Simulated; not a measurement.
# RbIn3Ti2S8, PBE: a self-consistent calculation at fixed positions

Program: an electronic-structure code (development build), plane waves with its own PAW datasets. The cell is a known structure type with other elements put in, at an estimated volume. It was generated, and needn't be a real material.

## Input

Lengths are in Å, energies in eV and positions fractional. Keys for the starting density, mixing and convergence are left out.

```yaml
crystal:
  lattice:
    - [3.827275, 6.629035, 0.0]
    - [-3.827275, 6.629035, 0.0]
    - [0.0, 0.0, 6.16423]
  atoms:
    - { symbol: Rb, position: [0.0, 0.0, 0.5] }
    - { symbol: In, position: [0.5, 0.5, 0.0] }
    - { symbol: In, position: [0.0, 0.5, 0.0] }
    - { symbol: In, position: [0.5, 0.0, 0.0] }
    - { symbol: Ti, position: [0.66667, 0.66666, 0.5976], spin: 1.0 }
    - { symbol: Ti, position: [0.33333, 0.33334, 0.4024], spin: 1.0 }
    - { symbol: S, position: [0.66667, 0.66666, 0.2346] }
    - { symbol: S, position: [0.33333, 0.33334, 0.7654] }
    - { symbol: S, position: [0.82064, 0.35872, 0.7614] }
    - { symbol: S, position: [0.82064, 0.82064, 0.7614] }
    - { symbol: S, position: [0.35872, 0.82064, 0.7614] }
    - { symbol: S, position: [0.17936, 0.64128, 0.2386] }
    - { symbol: S, position: [0.64128, 0.17936, 0.2386] }
    - { symbol: S, position: [0.17936, 0.17936, 0.2386] }
kpoints:
  mp_grid: { grid: [3, 3, 3], shift: [0.0, 0.0, 0.5] }
magnetization:
  spin_polarized: true
scf:
  occupations: { method: fermi_dirac }
hamiltonian:
  pseudopotentials: { kind: paw }
  xc: pbe
basis:
  ecutwfc: 420
```

## Result

- Free energy: -32287.1354 eV per cell, -2306.2240 eV per atom (its zero depends on the PAW datasets)
- Energy extrapolated to zero smearing: -32287.0381 eV per cell
- Valence electrons: 120
- k-points at the start of the run: 7
- Spin: collinear, with every site's spin moment under 0.01 μB

Electrons near each atom are the smooth valence density's integral over a sphere (radii in Å: Rb 1.40, In 1.40, Ti 1.40, S 1.32). The spheres may overlap, only waves up to 11 Å⁻¹ are summed, and the values aren't ionic charges.

| Atom | Electrons |
|---|---|
| Rb 1 | 7.62 |
| In 2 | 11.50 |
| In 3 | 11.50 |
| In 4 | 11.50 |
| Ti 5 | 11.34 |
| Ti 6 | 11.34 |
| S 7 | 5.49 |
| S 8 | 5.49 |
| S 9 | 5.45 |
| S 10 | 5.45 |
| S 11 | 5.45 |
| S 12 | 5.45 |
| S 13 | 5.45 |
| S 14 | 5.45 |

Long-wave Fourier components of the smooth valence density, as its integral over the cell times exp(-iG·r), in electrons:

| h k l | d, Å | Re | Im |
|---|---|---|---|
| 0 1 0 | 6.629 | -17.1 | 0.00 |
| 1 0 0 | 6.629 | -17.1 | 0.00 |
| 1 1 0 | 6.629 | -17.1 | 0.00 |
| 0 0 1 | 6.164 | 12.1 | 0.00 |
| 0 1 1 | 4.514 | -19.4 | 0.00 |
| 0 1 -1 | 4.514 | 2.08 | 0.00 |
| 1 0 1 | 4.514 | -19.4 | 0.00 |
| 1 0 -1 | 4.514 | 2.08 | 0.00 |
| 1 1 1 | 4.514 | 2.08 | 0.00 |
| 1 1 -1 | 4.514 | -19.4 | 0.00 |
| 1 2 0 | 3.827 | 14.0 | 0.00 |
| 1 -1 0 | 3.827 | 14.0 | 0.00 |
| 2 1 0 | 3.827 | 14.0 | 0.00 |
| 0 2 0 | 3.314 | 9.02 | 0.00 |

This state isn't known to be the ground state.
